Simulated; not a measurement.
# K2RbC2O6, PBE: a self-consistent calculation at fixed positions

Program: an electronic-structure code (development build), plane waves with its own PAW datasets. The cell is a known structure type with other elements put in, then strained and with its atoms displaced. It was generated, and needn't be a real material.

## Input

Lengths are in Å, energies in eV and positions fractional. Keys for the starting density, mixing and convergence are left out.

```yaml
crystal:
  lattice:
    - [2.760213, 4.72487, 0.0108]
    - [-2.741385, 4.714, 0.009739]
    - [-0.005083, -3.132953, 6.147048]
  atoms:
    - { symbol: K, position: [0.205145, 0.214704, 0.623109] }
    - { symbol: K, position: [0.789475, 0.797749, 0.371861] }
    - { symbol: Rb, position: [0.004048, 0.005818, 0.003672] }
    - { symbol: C, position: [0.585297, 0.578278, 0.762431] }
    - { symbol: C, position: [0.402283, 0.424244, 0.230041] }
    - { symbol: O, position: [0.719519, 0.305941, 0.753833] }
    - { symbol: O, position: [0.730336, 0.726763, 0.761561] }
    - { symbol: O, position: [0.312437, 0.728161, 0.761754] }
    - { symbol: O, position: [0.280967, 0.67817, 0.229681] }
    - { symbol: O, position: [0.689653, 0.269289, 0.234805] }
    - { symbol: O, position: [0.277842, 0.274549, 0.235807] }
kpoints:
  mp_grid: { grid: [4, 4, 3], shift: [0.0, 0.5, 0.5] }
magnetization:
  spin_polarized: false
scf:
  occupations: { method: fermi_dirac }
  lower_state_search: "off"
hamiltonian:
  pseudopotentials: { kind: paw }
  xc: pbe
basis:
  ecutwfc: 420
```

## Result

- Free energy: -10249.6617 eV per cell, -931.7874 eV per atom (its zero depends on the PAW datasets)
- Energy extrapolated to zero smearing: -10249.5677 eV per cell
- Valence electrons: 71
- k-points at the start of the run: 24
- Spin: not polarised

Electrons near each atom are the smooth valence density's integral over a sphere (radii in Å: K 1.40, Rb 1.40, C 1.06, O 0.95). The spheres may overlap, only waves up to 11 Å⁻¹ are summed, and the values aren't ionic charges.

| Atom | Electrons |
|---|---|
| K 1 | 7.84 |
| K 2 | 7.84 |
| Rb 3 | 7.80 |
| C 4 | 5.60 |
| C 5 | 5.97 |
| O 6 | 5.93 |
| O 7 | 5.77 |
| O 8 | 5.89 |
| O 9 | 6.06 |
| O 10 | 5.81 |
| O 11 | 5.88 |

Long-wave Fourier components of the smooth valence density, as its integral over the cell times exp(-iG·r), in electrons:

| h k l | d, Å | Re | Im |
|---|---|---|---|
| 0 0 1 | 6.154 | 0.12 | -0.24 |
| 1 0 0 | 4.613 | -2.62 | -0.18 |
| 0 1 0 | 4.598 | -2.41 | -0.56 |
| 1 1 -1 | 4.568 | -2.16 | -0.22 |
| 1 0 -1 | 4.227 | 7.60 | -0.71 |
| 0 1 -1 | 4.217 | 7.47 | 0.34 |
| 1 1 0 | 4.209 | 7.89 | 0.78 |
| 1 0 1 | 3.318 | -2.88 | -0.51 |
| 0 1 1 | 3.312 | -2.62 | 0.21 |
| 1 1 -2 | 3.293 | -2.94 | -0.02 |
| 0 0 2 | 3.077 | -26.7 | -1.68 |
| 1 0 -2 | 2.914 | 24.7 | -0.52 |
| 1 1 1 | 2.914 | 24.5 | 0.03 |
| 0 1 -2 | 2.911 | 24.7 | -1.05 |

This state isn't known to be the ground state.
